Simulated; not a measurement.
# MgTl, BLYP: a self-consistent calculation at fixed positions

Program: an electronic-structure code (development build), plane waves with its own PAW datasets. The cell is a known structure type with other elements put in, at an estimated volume, with no exact symmetry. It was generated, and needn't be a real material.

## Input

Lengths are in Å, energies in eV and positions fractional. Keys for the starting density, mixing and convergence are left out.

```yaml
crystal:
  lattice:
    - [3.5618422, 0.00395745, 0.00456267]
    - [0.00395745, 3.55731455, -0.00466571]
    - [0.00456267, -0.00466571, 3.59075079]
  atoms:
    - { symbol: Mg, position: [0.014155, 0.996431, 0.014279] }
    - { symbol: Tl, position: [0.518135, 0.538964, 0.468332] }
kpoints:
  mp_grid: { grid: [5, 5, 5], shift: [0.0, 0.0, 0.0] }
magnetization:
  spin_polarized: false
scf:
  occupations: { method: fermi_dirac }
  lower_state_search: "off"
hamiltonian:
  pseudopotentials: { kind: paw }
  xc: blyp
basis:
  ecutwfc: 420
```

## Result

- Free energy: -13398.6335 eV per cell, -6699.3168 eV per atom (its zero depends on the PAW datasets)
- Energy extrapolated to zero smearing: -13398.6272 eV per cell
- Valence electrons: 23
- k-points at the start of the run: 63
- Spin: not polarised

Electrons near each atom are the smooth valence density's integral over a sphere (radii in Å: Mg 1.40, Tl 1.40). The spheres may overlap, only waves up to 11 Å⁻¹ are summed, and the values aren't ionic charges.

| Atom | Electrons |
|---|---|
| Mg 1 | 8.88 |
| Tl 2 | 11.45 |

Long-wave Fourier components of the smooth valence density, as its integral over the cell times exp(-iG·r), in electrons:

| h k l | d, Å | Re | Im |
|---|---|---|---|
| 0 0 1 | 3.591 | -0.49 | -2.33 |
| 1 0 0 | 3.562 | -0.57 | 0.26 |
| 0 1 0 | 3.557 | -0.34 | 2.17 |
| 1 0 1 | 2.532 | 12.0 | -0.69 |
| 0 1 -1 | 2.530 | 11.5 | -1.65 |
| 1 0 -1 | 2.526 | 11.8 | -1.70 |
| 0 1 1 | 2.524 | 12.0 | -0.69 |
| 1 1 0 | 2.520 | 11.7 | -2.37 |
| 1 -1 0 | 2.514 | 11.9 | -0.01 |
| 1 -1 1 | 2.063 | 2.00 | -2.46 |
| 1 1 -1 | 2.063 | 2.51 | 2.24 |
| 1 1 1 | 2.063 | 1.89 | -0.28 |
| 1 -1 -1 | 2.056 | 1.93 | 0.14 |
| 0 0 2 | 1.795 | 8.01 | 0.20 |

This state isn't known to be the ground state.
